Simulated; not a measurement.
# Se2Er6Fe, PBE: a self-consistent calculation at fixed positions

Program: an electronic-structure code (development build), plane waves with its own PAW datasets. The cell is a known structure type with other elements put in, then strained and with its atoms displaced. It was generated, and needn't be a real material.

## Input

Lengths are in Å, energies in eV and positions fractional. Keys for the starting density, mixing and convergence are left out.

```yaml
crystal:
  lattice:
    - [8.555438, 0.068572, 0.164487]
    - [-4.218334, 7.279509, -0.230267]
    - [0.076948, -0.079959, 3.98628]
  atoms:
    - { symbol: Se, position: [0.340867, 0.673883, 0.516367] }
    - { symbol: Se, position: [0.668333, 0.337371, 0.50844] }
    - { symbol: Er, position: [0.598195, 0.009915, 0.978666] }
    - { symbol: Er, position: [0.414313, 0.409613, 0.018845] }
    - { symbol: Er, position: [0.998712, 0.59876, 0.991812] }
    - { symbol: Er, position: [0.248241, 0.005573, 0.489688] }
    - { symbol: Er, position: [0.761495, 0.759467, 0.513767] }
    - { symbol: Er, position: [0.997529, 0.243392, 0.499069] }
    - { symbol: Fe, position: [0.997163, 0.00405, 0.999977] }
kpoints:
  mp_grid: { grid: [3, 3, 5], shift: [0.5, 0.0, 0.0] }
magnetization:
  spin_polarized: false
scf:
  occupations: { method: fermi_dirac }
  lower_state_search: "off"
hamiltonian:
  pseudopotentials: { kind: paw }
  xc: pbe
basis:
  ecutwfc: 420
```

## Result

- Free energy: -87941.3216 eV per cell, -9771.2580 eV per atom (its zero depends on the PAW datasets)
- Energy extrapolated to zero smearing: -87939.6486 eV per cell
- Valence electrons: 180
- k-points at the start of the run: 23
- Spin: not polarised

Electrons near each atom are the smooth valence density's integral over a sphere (radii in Å: Se 1.40, Er 1.40, Fe 1.40). The spheres may overlap, only waves up to 11 Å⁻¹ are summed, and the values aren't ionic charges.

| Atom | Electrons |
|---|---|
| Se 1 | 14.97 |
| Se 2 | 15.00 |
| Er 3 | 19.96 |
| Er 4 | 19.96 |
| Er 5 | 19.95 |
| Er 6 | 20.01 |
| Er 7 | 20.03 |
| Er 8 | 20.02 |
| Fe 9 | 15.48 |

Long-wave Fourier components of the smooth valence density, as its integral over the cell times exp(-iG·r), in electrons:

| h k l | d, Å | Re | Im |
|---|---|---|---|
| 1 0 0 | 7.436 | 8.13 | 2.47 |
| 1 -1 0 | 7.325 | 8.87 | -1.50 |
| 0 1 0 | 7.309 | 9.52 | -0.96 |
| 2 -1 0 | 4.275 | 1.41 | -0.89 |
| 1 1 0 | 4.265 | 2.87 | 2.25 |
| 1 -2 0 | 4.202 | 0.19 | 3.00 |
| 0 0 1 | 3.982 | -12.2 | 3.40 |
| 2 0 0 | 3.718 | 14.6 | 2.90 |
| 2 -2 0 | 3.663 | 12.3 | -0.21 |
| 0 2 0 | 3.654 | 12.1 | -3.00 |
| 1 -1 1 | 3.580 | -5.49 | -4.71 |
| 0 1 -1 | 3.558 | -0.45 | -1.53 |
| 1 0 1 | 3.530 | -7.20 | 0.54 |
| 1 0 -1 | 3.491 | 1.05 | 1.08 |

This state isn't known to be the ground state.
